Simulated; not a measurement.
# Sb, r2SCAN with spin-orbit coupling: a self-consistent calculation at fixed positions

Program: an electronic-structure code (development build), plane waves with its own PAW datasets. The cell is a known structure type with other elements put in, then strained and with its atoms displaced. It was generated, and needn't be a real material.

## Input

Lengths are in Å, energies in eV and positions fractional. Keys for the starting density, mixing and convergence are left out.

```yaml
crystal:
  lattice:
    - [0.003627, 2.431741, 2.416635]
    - [2.437642, -0.010963, 2.431226]
    - [2.415229, 2.423919, 0.011449]
  atoms:
    - { symbol: Sb, position: [0.978666, 0.047674, 0.026384] }
kpoints:
  mp_grid: { grid: [6, 6, 6], shift: [0.0, 0.5, 0.5] }
magnetization:
  noncollinear: true
  spin_orbit: true
scf:
  occupations: { method: fermi_dirac }
hamiltonian:
  pseudopotentials: { kind: paw_fr }
  xc: r2scan
basis:
  ecutwfc: 500
```

## Result

- Free energy: -6487.8193 eV per cell, -6487.8193 eV per atom (its zero depends on the PAW datasets)
- Energy extrapolated to zero smearing: -6487.8016 eV per cell
- Valence electrons: 15
- k-points at the start of the run: 108
- Spin: spinor wavefunctions, with every site's spin moment under 0.01 μB

Electrons near each atom are the smooth valence density's integral over a sphere (radii in Å: Sb 1.40). The spheres may overlap, only waves up to 11 Å⁻¹ are summed, and the values aren't ionic charges.

| Atom | Electrons |
|---|---|
| Sb 1 | 12.90 |

Long-wave Fourier components of the smooth valence density, as its integral over the cell times exp(-iG·r), in electrons:

| h k l | d, Å | Re | Im |
|---|---|---|---|
| 0 1 0 | 2.819 | 7.98 | -2.47 |
| 1 1 1 | 2.802 | 7.86 | -2.70 |
| 1 0 0 | 2.796 | 8.22 | 1.11 |
| 0 0 1 | 2.784 | 8.15 | -1.36 |
| 1 0 1 | 2.433 | 7.25 | -0.23 |
| 0 1 1 | 2.425 | 6.46 | -3.24 |
| 1 1 0 | 2.418 | 7.11 | -1.19 |
| 1 -1 0 | 1.724 | 4.41 | 2.04 |
| 1 2 1 | 1.721 | 3.92 | -2.86 |
| 0 1 -1 | 1.716 | 4.78 | -0.64 |
| 2 1 1 | 1.714 | 4.72 | -0.94 |
| 1 1 2 | 1.711 | 4.23 | -2.29 |
| 1 0 -1 | 1.703 | 4.57 | 1.41 |
| 1 -1 1 | 1.471 | 3.68 | 1.01 |

This state isn't known to be the ground state.
